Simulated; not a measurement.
# CsHgF3, PBE: a self-consistent calculation at fixed positions

Program: an electronic-structure code (development build), plane waves with its own PAW datasets. The cell matches entry 1527533 of the Crystallography Open Database, at 1.032 times its volume per atom.

## Input

Lengths are in Å, energies in eV and positions fractional. Keys for the starting density, mixing and convergence are left out.

```yaml
crystal:
  lattice:
    - [4.618504, 0.0, 0.0]
    - [0.0, 4.618504, 0.0]
    - [0.0, 0.0, 4.618504]
  atoms:
    - { symbol: Cs, position: [0.0, 0.0, 0.0] }
    - { symbol: Hg, position: [0.5, 0.5, 0.5] }
    - { symbol: F, position: [0.0, 0.5, 0.5] }
    - { symbol: F, position: [0.5, 0.0, 0.5] }
    - { symbol: F, position: [0.5, 0.5, 0.0] }
kpoints:
  mp_grid: { grid: [4, 4, 4], shift: [0.0, 0.0, 0.0] }
magnetization:
  spin_polarized: false
scf:
  occupations: { method: fermi_dirac }
  lower_state_search: "off"
hamiltonian:
  pseudopotentials: { kind: paw }
  xc: pbe
basis:
  ecutwfc: 420
```

## Result

- Free energy: -21910.8900 eV per cell, -4382.1780 eV per atom (its zero depends on the PAW datasets)
- Energy extrapolated to zero smearing: -21910.8885 eV per cell
- Valence electrons: 50
- k-points at the start of the run: 10
- Spin: not polarised

Electrons near each atom are the smooth valence density's integral over a sphere (radii in Å: Cs 1.40, Hg 1.40, F 0.96). The spheres may overlap, only waves up to 11 Å⁻¹ are summed, and the values aren't ionic charges.

| Atom | Electrons |
|---|---|
| Cs 1 | 6.68 |
| Hg 2 | 18.37 |
| F 3 | 6.65 |
| F 4 | 6.65 |
| F 5 | 6.65 |

Long-wave Fourier components of the smooth valence density, as its integral over the cell times exp(-iG·r), in electrons:

| h k l | d, Å | Re | Im |
|---|---|---|---|
| 0 0 1 | 4.619 | -16.9 | 0.00 |
| 0 1 0 | 4.619 | -16.9 | 0.00 |
| 1 0 0 | 4.619 | -16.9 | 0.00 |
| 0 1 1 | 3.266 | 11.0 | 0.00 |
| 0 1 -1 | 3.266 | 11.0 | 0.00 |
| 1 0 1 | 3.266 | 11.0 | 0.00 |
| 1 0 -1 | 3.266 | 11.0 | 0.00 |
| 1 1 0 | 3.266 | 11.0 | 0.00 |
| 1 -1 0 | 3.266 | 11.0 | 0.00 |
| 1 1 1 | 2.667 | 6.38 | 0.00 |
| 1 1 -1 | 2.667 | 6.38 | 0.00 |
| 1 -1 1 | 2.667 | 6.38 | 0.00 |
| 1 -1 -1 | 2.667 | 6.38 | 0.00 |
| 0 0 2 | 2.309 | 24.8 | 0.00 |

This state isn't known to be the ground state.
